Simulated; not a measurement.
# Ni2I4, r2SCAN: a self-consistent calculation at fixed positions

Program: an electronic-structure code (development build), plane waves with its own PAW datasets. The cell is strained, with displaced atoms. It was generated, and needn't be a real material.

## Input

Lengths are in Å, energies in eV and positions fractional. Keys for the starting density, mixing and convergence are left out.

```yaml
crystal:
  lattice:
    - [5.80027, 3.391356, 0.110305]
    - [-1.872719, 3.286213, 0.051131]
    - [1.983127, 1.258331, 6.648182]
  atoms:
    - { symbol: Ni, position: [0.029651, 0.046775, 0.009416] }
    - { symbol: Ni, position: [0.531827, 0.468845, 0.983294] }
    - { symbol: I, position: [0.242729, 0.489323, 0.753219] }
    - { symbol: I, position: [0.781856, 0.003299, 0.735762] }
    - { symbol: I, position: [0.207446, 0.016242, 0.273953] }
    - { symbol: I, position: [0.768175, 0.480761, 0.26838] }
kpoints:
  mp_grid: { grid: [3, 5, 3], shift: [0.5, 0.0, 0.0] }
magnetization:
  spin_polarized: false
scf:
  occupations: { method: fermi_dirac, width: 0.1095 }
  lower_state_search: "off"
hamiltonian:
  pseudopotentials: { kind: paw }
  xc: r2scan
basis:
  ecutwfc: 500
```

## Result

- Free energy: -41801.9623 eV per cell, -6966.9937 eV per atom (its zero depends on the PAW datasets)
- Energy extrapolated to zero smearing: -41801.7916 eV per cell
- Valence electrons: 104
- k-points at the start of the run: 23
- Spin: not polarised

Electrons near each atom are the smooth valence density's integral over a sphere (radii in Å: Ni 1.38, I 1.40). The spheres may overlap, only waves up to 11 Å⁻¹ are summed, and the values aren't ionic charges.

| Atom | Electrons |
|---|---|
| Ni 1 | 17.43 |
| Ni 2 | 17.08 |
| I 3 | 15.09 |
| I 4 | 15.07 |
| I 5 | 15.08 |
| I 6 | 15.07 |

Long-wave Fourier components of the smooth valence density, as its integral over the cell times exp(-iG·r), in electrons:

| h k l | d, Å | Re | Im |
|---|---|---|---|
| 0 0 1 | 6.607 | 28.5 | 0.95 |
| 1 0 0 | 6.299 | 9.25 | 0.37 |
| 1 0 1 | 5.645 | -0.61 | -5.43 |
| 1 0 -1 | 3.927 | -0.91 | 3.28 |
| 0 1 0 | 3.781 | -0.32 | -11.0 |
| 1 0 2 | 3.463 | -4.36 | -3.82 |
| 2 0 1 | 3.329 | 23.5 | -10.9 |
| 0 1 1 | 3.320 | -3.24 | -8.79 |
| 0 0 2 | 3.304 | -14.8 | 5.55 |
| 0 1 -1 | 3.245 | -0.43 | -4.24 |
| 1 1 0 | 3.244 | 29.4 | -6.73 |
| 1 -1 0 | 3.240 | 30.4 | -3.06 |
| 1 1 1 | 3.177 | -16.3 | -4.39 |
| 2 0 0 | 3.150 | -13.7 | -10.4 |

This state isn't known to be the ground state.
